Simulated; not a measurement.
# C2Cl6F6Si2, PBE: a self-consistent calculation at fixed positions

Program: an electronic-structure code (development build), plane waves with its own PAW datasets. The cell is a slab in vacuum. It was generated, and needn't be a real material.

## Input

Lengths are in Å, energies in eV and positions fractional. Keys for the starting density, mixing and convergence are left out.

```yaml
crystal:
  lattice:
    - [7.723003, 0.0, 0.0]
    - [1.598793, -7.35613, 0.0]
    - [0.0, 0.0, 15.316991]
  atoms:
    - { symbol: C, position: [0.354426, 0.389303, 0.311714] }
    - { symbol: C, position: [0.649812, 0.657926, 0.107729] }
    - { symbol: Cl, position: [0.951805, 0.331765, 0.291417] }
    - { symbol: Cl, position: [0.702511, 0.064626, 0.128287] }
    - { symbol: Cl, position: [0.055005, 0.712525, 0.12806] }
    - { symbol: Cl, position: [0.307692, 0.977629, 0.292461] }
    - { symbol: F, position: [0.372715, 0.392862, 0.219578] }
    - { symbol: F, position: [0.636474, 0.65354, 0.20015] }
    - { symbol: Cl, position: [0.17165, 0.180734, 0.056533] }
    - { symbol: Cl, position: [0.830158, 0.869754, 0.3634] }
    - { symbol: Si, position: [0.194221, 0.232514, 0.34456] }
    - { symbol: Si, position: [0.809879, 0.814575, 0.078461] }
    - { symbol: F, position: [0.296998, 0.559327, 0.340191] }
    - { symbol: F, position: [0.483782, 0.719748, 0.077069] }
    - { symbol: F, position: [0.710207, 0.488389, 0.075896] }
    - { symbol: F, position: [0.522171, 0.329046, 0.340728] }
kpoints:
  mp_grid: { grid: [3, 3, 1], shift: [0.5, 0.5, 0.0] }
magnetization:
  spin_polarized: false
scf:
  occupations: { method: fermi_dirac }
  lower_state_search: "off"
hamiltonian:
  pseudopotentials: { kind: paw }
  xc: pbe
basis:
  ecutwfc: 420
```

## Result

- Free energy: -13097.9906 eV per cell, -818.6244 eV per atom (its zero depends on the PAW datasets)
- Energy extrapolated to zero smearing: -13097.7072 eV per cell
- Valence electrons: 100
- k-points at the start of the run: 5
- Spin: not polarised

Electrons near each atom are the smooth valence density's integral over a sphere (radii in Å: C 1.06, Cl 1.28, F 0.96, Si 1.40). The spheres may overlap, only waves up to 11 Å⁻¹ are summed, and the values aren't ionic charges.

| Atom | Electrons |
|---|---|
| C 1 | 5.30 |
| C 2 | 5.24 |
| Cl 3 | 6.23 |
| Cl 4 | 6.22 |
| Cl 5 | 6.23 |
| Cl 6 | 6.19 |
| F 7 | 6.76 |
| F 8 | 6.75 |
| Cl 9 | 5.98 |
| Cl 10 | 5.98 |
| Si 11 | 3.76 |
| Si 12 | 3.87 |
| F 13 | 6.84 |
| F 14 | 6.82 |
| F 15 | 6.82 |
| F 16 | 6.83 |

Long-wave Fourier components of the smooth valence density, as the integral over the cell of the density times exp(-iG·r), in electrons:

| h k l | d, Å | Re | Im |
|---|---|---|---|
| 0 0 1 | 15.317 | 18.8 | -72.9 |
| 0 0 2 | 7.659 | -18.2 | -9.98 |
| 1 0 0 | 7.547 | -14.1 | 0.43 |
| 0 1 0 | 7.356 | -15.0 | 2.31 |
| 1 0 1 | 6.770 | -5.06 | 22.1 |
| 1 0 -1 | 6.770 | -0.38 | -1.49 |
| 0 1 1 | 6.631 | -2.56 | 22.8 |
| 0 1 -1 | 6.631 | -1.53 | -2.78 |
| 1 1 0 | 5.935 | -1.35 | 0.10 |
| 1 1 1 | 5.534 | 1.43 | -15.7 |
| 1 1 -1 | 5.534 | -7.29 | -16.1 |
| 1 0 2 | 5.375 | 21.8 | 11.2 |
| 1 0 -2 | 5.375 | -9.47 | 5.89 |
| 0 1 2 | 5.305 | 22.6 | 8.46 |

This state isn't known to be the ground state.
